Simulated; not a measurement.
# NdB6, a composed functional +U: a self-consistent calculation at fixed positions

Program: an electronic-structure code (development build), plane waves with its own PAW datasets. The cell is strained, with displaced atoms. It was generated, and needn't be a real material.

## Input

Lengths are in Å, energies in eV and positions fractional. Keys for the starting density, mixing and convergence are left out.

```yaml
crystal:
  lattice:
    - [4.242587, -0.002523, 0.0429]
    - [-0.002523, 4.159396, 0.014095]
    - [0.0429, 0.014095, 4.124516]
  atoms:
    - { symbol: Nd, position: [0.020016, 0.971268, 0.999684] }
    - { symbol: B, position: [0.16701, 0.550448, 0.531059] }
    - { symbol: B, position: [0.517146, 0.151324, 0.539655] }
    - { symbol: B, position: [0.805018, 0.513964, 0.529257] }
    - { symbol: B, position: [0.530582, 0.815218, 0.484213] }
    - { symbol: B, position: [0.523023, 0.493731, 0.203933] }
    - { symbol: B, position: [0.493164, 0.510734, 0.82033] }
kpoints:
  mp_grid: { grid: [4, 4, 5], shift: [0.5, 0.5, 0.5] }
magnetization:
  spin_polarized: true
scf:
  occupations: { method: fermi_dirac, width: 0.1072 }
hamiltonian:
  pseudopotentials: { kind: paw }
  xc:
    exchange: { pbe: { weight: 1.0, kappa: 1.206, mu: 0.2511 } }
    correlation: { pbe: 1.0 }
  hubbard:
    projectors: all-electron-ortho-atomic
    sites: [{ species: Nd, l: f, u_eff: 3.75 }]
basis:
  ecutwfc: 420
```

## Result

- Free energy: -8321.6640 eV per cell, -1188.8091 eV per atom (its zero depends on the PAW datasets)
- Energy extrapolated to zero smearing: -8321.6347 eV per cell
- Valence electrons: 32
- k-points at the start of the run: 40
- Spin: collinear
- Total spin moment of the cell: about 3.2 μB

Electrons near each atom are the smooth valence density's integral over a sphere (radii in Å: Nd 1.40, B 1.15). The spheres may overlap, only waves up to 11 Å⁻¹ are summed, and the values aren't ionic charges. The spin moments are the program's own, from other spheres that don't overlap.

| Atom | Electrons | Spin moment, μB |
|---|---|---|
| Nd 1 | 11.48 | 3.15 |
| B 2 | 3.25 | 0.00 |
| B 3 | 3.36 | 0.00 |
| B 4 | 3.60 | 0.00 |
| B 5 | 3.75 | 0.00 |
| B 6 | 3.34 | 0.00 |
| B 7 | 3.44 | 0.00 |

Eigenvalues of the Hubbard occupation matrices (spin up; spin down):

- Nd 1 4f: 0.01 0.01 0.02 0.23 0.99 0.99 1.00; 0.00 0.01 0.01 0.01 0.01 0.01 0.02

Long-wave Fourier components of the smooth valence density, as the integral over the cell of the density times exp(-iG·r), in electrons:

| h k l | d, Å | Re | Im |
|---|---|---|---|
| 1 0 0 | 4.242 | 2.61 | -0.17 |
| 0 1 0 | 4.159 | 2.85 | 2.74 |
| 0 0 1 | 4.124 | 2.48 | 0.98 |
| 1 0 1 | 2.988 | 7.21 | -1.25 |
| 1 -1 0 | 2.972 | 6.20 | -2.16 |
| 1 1 0 | 2.968 | 6.75 | 0.31 |
| 0 1 1 | 2.938 | 6.62 | 0.14 |
| 1 0 -1 | 2.927 | 6.54 | -1.45 |
| 0 1 -1 | 2.918 | 6.27 | 0.70 |
| 1 1 1 | 2.431 | 6.91 | -0.03 |
| 1 -1 1 | 2.422 | 7.23 | -1.77 |
| 1 -1 -1 | 2.400 | 6.96 | -1.04 |
| 1 1 -1 | 2.387 | 7.42 | 0.41 |
| 2 0 0 | 2.121 | 5.34 | -1.62 |

This state isn't known to be the ground state. An open f shell has many self-consistent states, and a run often ends in a higher one.
